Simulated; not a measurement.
# Cu2Se4Be, r2SCAN: a self-consistent calculation at fixed positions

Program: an electronic-structure code (development build), plane waves with its own PAW datasets. The cell is a crystal's, with a point defect. It was generated, and needn't be a real material.

## Input

Lengths are in Å, energies in eV and positions fractional. Keys for the starting density, mixing and convergence are left out.

```yaml
crystal:
  lattice:
    - [5.130003, 0.088011, -0.064295]
    - [0.108483, 6.440645, 0.044463]
    - [-0.047912, 0.02688, 3.870756]
  atoms:
    - { symbol: Cu, position: [0.010387, 0.005388, 0.004644] }
    - { symbol: Cu, position: [0.498487, 0.499252, 0.514448] }
    - { symbol: Se, position: [0.822298, 0.618488, 0.002199] }
    - { symbol: Se, position: [0.17802, 0.389703, 0.017289] }
    - { symbol: Se, position: [0.319297, 0.893153, 0.49698] }
    - { symbol: Se, position: [0.686064, 0.117024, 0.493149] }
    - { symbol: Be, position: [0.827358, 0.758484, 0.497382] }
kpoints:
  mp_grid: { grid: [4, 3, 5], shift: [0.5, 0.5, 0.0] }
magnetization:
  spin_polarized: false
scf:
  occupations: { method: fermi_dirac }
  lower_state_search: "off"
hamiltonian:
  pseudopotentials: { kind: paw }
  xc: r2scan
total_charge: 1
basis:
  ecutwfc: 500
```

## Result

- Free energy: -35278.5425 eV per cell, -5039.7918 eV per atom (its zero depends on the PAW datasets)
- Energy extrapolated to zero smearing: -35278.5026 eV per cell
- Valence electrons: 103
- k-points at the start of the run: 30
- Spin: not polarised

Electrons near each atom are the smooth valence density's integral over a sphere (radii in Å: Cu 1.40, Se 1.40, Be 1.31). The spheres may overlap, only waves up to 11 Å⁻¹ are summed, and the values aren't ionic charges.

| Atom | Electrons |
|---|---|
| Cu 1 | 18.34 |
| Cu 2 | 18.29 |
| Se 3 | 15.25 |
| Se 4 | 14.97 |
| Se 5 | 14.96 |
| Se 6 | 14.94 |
| Be 7 | 2.04 |

Long-wave Fourier components of the smooth valence density, as its integral over the cell times exp(-iG·r), in electrons:

| h k l | d, Å | Re | Im |
|---|---|---|---|
| 0 1 0 | 6.437 | 0.39 | 0.57 |
| 1 0 0 | 5.127 | 1.36 | -0.13 |
| 1 1 0 | 4.079 | 15.4 | -0.64 |
| 1 -1 0 | 3.945 | 17.0 | -0.81 |
| 0 0 1 | 3.870 | -0.78 | -1.31 |
| 0 1 1 | 3.338 | -5.41 | -1.29 |
| 0 1 -1 | 3.296 | -3.56 | 1.29 |
| 0 2 0 | 3.219 | 36.1 | -1.15 |
| 1 0 -1 | 3.127 | 48.7 | 0.74 |
| 1 0 1 | 3.052 | 46.7 | -3.40 |
| 1 1 -1 | 2.823 | -25.1 | -2.81 |
| 1 -1 -1 | 2.802 | 22.5 | -1.21 |
| 1 1 1 | 2.792 | -23.7 | 0.85 |
| 1 2 0 | 2.769 | 36.3 | -4.79 |

This state isn't known to be the ground state.
